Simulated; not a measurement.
# Al2O2Cl2, PBE: a self-consistent calculation at fixed positions

Program: an electronic-structure code (development build), plane waves with its own PAW datasets. The cell matches entry 9009194 of the Crystallography Open Database, at 0.996 times its volume per atom.

## Input

Lengths are in Å, energies in eV and positions fractional. Keys for the starting density, mixing and convergence are left out.

```yaml
crystal:
  lattice:
    - [3.61535652, 0.0, 0.0]
    - [0.0, 3.60536935, 0.0]
    - [0.0, 0.0, 7.66016147]
  atoms:
    - { symbol: Al, position: [0.0, 0.5, 0.07] }
    - { symbol: Al, position: [0.5, 0.0, 0.93] }
    - { symbol: O, position: [0.0, 0.0, 0.94] }
    - { symbol: O, position: [0.5, 0.5, 0.06] }
    - { symbol: Cl, position: [0.0, 0.0, 0.3] }
    - { symbol: Cl, position: [0.5, 0.5, 0.7] }
kpoints:
  mp_grid: { grid: [5, 5, 3], shift: [0.5, 0.5, 0.0] }
magnetization:
  spin_polarized: false
scf:
  occupations: { method: fermi_dirac, width: 0.048 }
  lower_state_search: "off"
hamiltonian:
  pseudopotentials: { kind: paw }
  xc: pbe
basis:
  ecutwfc: 420
```

## Result

- Free energy: -4376.1952 eV per cell, -729.3659 eV per atom (its zero depends on the PAW datasets)
- Energy extrapolated to zero smearing: -4376.1952 eV per cell
- Valence electrons: 32
- k-points at the start of the run: 18
- Spin: not polarised

Electrons near each atom are the smooth valence density's integral over a sphere (radii in Å: Al 1.40, O 0.95, Cl 1.28). The spheres may overlap, only waves up to 11 Å⁻¹ are summed, and the values aren't ionic charges.

| Atom | Electrons |
|---|---|
| Al 1 | 3.20 |
| Al 2 | 3.20 |
| O 3 | 5.87 |
| O 4 | 5.87 |
| Cl 5 | 6.22 |
| Cl 6 | 6.22 |

Long-wave Fourier components of the smooth valence density, as its integral over the cell times exp(-iG·r), in electrons:

| h k l | d, Å | Re | Im |
|---|---|---|---|
| 0 0 1 | 7.660 | 10.7 | 0.00 |
| 0 0 2 | 3.830 | 0.94 | 0.00 |
| 1 0 1 | 3.269 | 0.00 | -4.45 |
| 1 0 -1 | 3.269 | 0.00 | 4.45 |
| 0 1 1 | 3.262 | 0.00 | -3.56 |
| 0 1 -1 | 3.262 | 0.00 | 3.56 |
| 1 0 2 | 2.629 | 0.00 | 8.41 |
| 1 0 -2 | 2.629 | 0.00 | -8.41 |
| 0 1 2 | 2.625 | 0.00 | 9.18 |
| 0 1 -2 | 2.625 | 0.00 | -9.18 |
| 0 0 3 | 2.553 | 7.71 | 0.00 |
| 1 1 0 | 2.553 | 13.2 | 0.00 |
| 1 -1 0 | 2.553 | 13.2 | 0.00 |
| 1 1 1 | 2.422 | 5.67 | 0.00 |

This state isn't known to be the ground state.
